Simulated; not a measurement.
# Li4SiTe2, PBEsol: a self-consistent calculation at fixed positions

Program: an electronic-structure code (development build), plane waves with its own PAW datasets. The cell is a crystal's, with a point defect. It was generated, and needn't be a real material.

## Input

Lengths are in Å, energies in eV and positions fractional. Keys for the starting density, mixing and convergence are left out.

```yaml
crystal:
  lattice:
    - [4.630269, -0.008438, -0.000575]
    - [-0.012016, 6.583993, 0.00549]
    - [-0.000758, 0.005084, 6.11284]
  atoms:
    - { symbol: Li, position: [0.052778, 0.263114, 0.602159] }
    - { symbol: Li, position: [0.959572, 0.754554, 0.576801] }
    - { symbol: Li, position: [0.532757, 0.223534, 0.404303] }
    - { symbol: Li, position: [0.518888, 0.73741, 0.416977] }
    - { symbol: Si, position: [0.517015, 0.010485, 0.67675] }
    - { symbol: Te, position: [0.964835, 0.969296, 0.056113] }
    - { symbol: Te, position: [0.506722, 0.482656, 0.93614] }
kpoints:
  mp_grid: { grid: [4, 3, 3], shift: [0.0, 0.5, 0.5] }
magnetization:
  spin_polarized: false
scf:
  occupations: { method: fermi_dirac }
  lower_state_search: "off"
hamiltonian:
  pseudopotentials: { kind: paw }
  xc: pbesol
basis:
  ecutwfc: 420
```

## Result

- Free energy: -15235.3370 eV per cell, -2176.4767 eV per atom (its zero depends on the PAW datasets)
- Energy extrapolated to zero smearing: -15235.2691 eV per cell
- Valence electrons: 48
- k-points at the start of the run: 19
- Spin: not polarised

Electrons near each atom are the smooth valence density's integral over a sphere (radii in Å: Li 1.40, Si 1.40, Te 1.40). The spheres may overlap, only waves up to 11 Å⁻¹ are summed, and the values aren't ionic charges.

| Atom | Electrons |
|---|---|
| Li 1 | 2.45 |
| Li 2 | 2.46 |
| Li 3 | 2.71 |
| Li 4 | 2.58 |
| Si 5 | 2.95 |
| Te 6 | 13.90 |
| Te 7 | 13.90 |

Long-wave Fourier components of the smooth valence density, as its integral over the cell times exp(-iG·r), in electrons:

| h k l | d, Å | Re | Im |
|---|---|---|---|
| 0 1 0 | 6.584 | 3.05 | 0.98 |
| 0 0 1 | 6.113 | 16.1 | 3.35 |
| 1 0 0 | 4.630 | -2.77 | 4.09 |
| 0 1 1 | 4.484 | 0.34 | -6.47 |
| 0 1 -1 | 4.476 | -2.91 | 7.96 |
| 1 -1 0 | 3.794 | 21.2 | -1.15 |
| 1 1 0 | 3.781 | 18.3 | 5.66 |
| 1 0 -1 | 3.691 | 0.00 | 7.52 |
| 1 0 1 | 3.691 | 2.06 | -3.34 |
| 0 2 0 | 3.292 | 13.1 | 5.31 |
| 1 -1 -1 | 3.225 | 17.9 | -1.27 |
| 1 -1 1 | 3.222 | 18.6 | -1.07 |
| 1 1 1 | 3.217 | 20.4 | 3.09 |
| 1 1 -1 | 3.215 | 17.8 | 5.00 |

This state isn't known to be the ground state.
